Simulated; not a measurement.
# P6Ti8, PBE: a self-consistent calculation at fixed positions

Program: an electronic-structure code (development build), plane waves with its own PAW datasets. The cell matches entry 1539452 of the Crystallography Open Database, at 0.993 times its volume per atom.

## Input

Lengths are in Å, energies in eV and positions fractional. Keys for the starting density, mixing and convergence are left out.

```yaml
crystal:
  lattice:
    - [-3.706142, 3.706142, 3.706142]
    - [3.706142, -3.706142, 3.706142]
    - [3.706142, 3.706142, -3.706142]
  atoms:
    - { symbol: P, position: [0.25, 0.625, 0.375] }
    - { symbol: P, position: [0.375, 0.25, 0.625] }
    - { symbol: P, position: [0.75, 0.875, 0.125] }
    - { symbol: P, position: [0.125, 0.75, 0.875] }
    - { symbol: P, position: [0.625, 0.375, 0.25] }
    - { symbol: P, position: [0.875, 0.125, 0.75] }
    - { symbol: Ti, position: [0.148, 0.148, 0.148] }
    - { symbol: Ti, position: [0.852, 0.5, 0.0] }
    - { symbol: Ti, position: [0.5, 0.0, 0.352] }
    - { symbol: Ti, position: [0.0, 0.852, 0.5] }
    - { symbol: Ti, position: [0.352, 0.5, 0.0] }
    - { symbol: Ti, position: [0.648, 0.648, 0.648] }
    - { symbol: Ti, position: [0.0, 0.352, 0.5] }
    - { symbol: Ti, position: [0.5, 0.0, 0.852] }
kpoints:
  mp_grid: { grid: [4, 4, 4], shift: [0.0, 0.0, 0.0] }
magnetization:
  spin_polarized: false
scf:
  occupations: { method: fermi_dirac }
  lower_state_search: "off"
hamiltonian:
  pseudopotentials: { kind: paw }
  xc: pbe
basis:
  ecutwfc: 420
```

## Result

- Free energy: -24547.9487 eV per cell, -1753.4249 eV per atom (its zero depends on the PAW datasets)
- Energy extrapolated to zero smearing: -24547.7757 eV per cell
- Valence electrons: 126
- k-points at the start of the run: 8
- Spin: not polarised

Electrons near each atom are the smooth valence density's integral over a sphere (radii in Å: P 1.39, Ti 1.40). The spheres may overlap, only waves up to 11 Å⁻¹ are summed, and the values aren't ionic charges.

| Atom | Electrons |
|---|---|
| P 1 | 4.92 |
| P 2 | 4.92 |
| P 3 | 4.92 |
| P 4 | 4.92 |
| P 5 | 4.92 |
| P 6 | 4.92 |
| Ti 7 | 11.16 |
| Ti 8 | 11.16 |
| Ti 9 | 11.16 |
| Ti 10 | 11.16 |
| Ti 11 | 11.16 |
| Ti 12 | 11.16 |
| Ti 13 | 11.16 |
| Ti 14 | 11.16 |

Long-wave Fourier components of the smooth valence density, as its integral over the cell times exp(-iG·r), in electrons:

| h k l | d, Å | Re | Im |
|---|---|---|---|
| 1 0 -2 | 3.026 | 15.2 | 8.97 |
| 1 1 -2 | 3.026 | 15.2 | 8.97 |
| 1 -2 0 | 3.026 | -15.2 | -8.97 |
| 1 -2 1 | 3.026 | 15.2 | 8.97 |
| 2 0 -1 | 3.026 | -15.2 | 8.97 |
| 2 -1 0 | 3.026 | 15.2 | -8.97 |
| 2 -1 -1 | 3.026 | 15.2 | -8.97 |
| 0 1 1 | 3.026 | -15.2 | -8.97 |
| 0 1 -2 | 3.026 | -15.2 | -8.97 |
| 0 2 -1 | 3.026 | 15.2 | -8.97 |
| 1 0 1 | 3.026 | -15.2 | -8.97 |
| 1 1 0 | 3.026 | -15.2 | -8.97 |
| 2 0 -2 | 2.621 | 15.9 | 0.00 |
| 2 -2 0 | 2.621 | 15.9 | 0.00 |

This state isn't known to be the ground state.
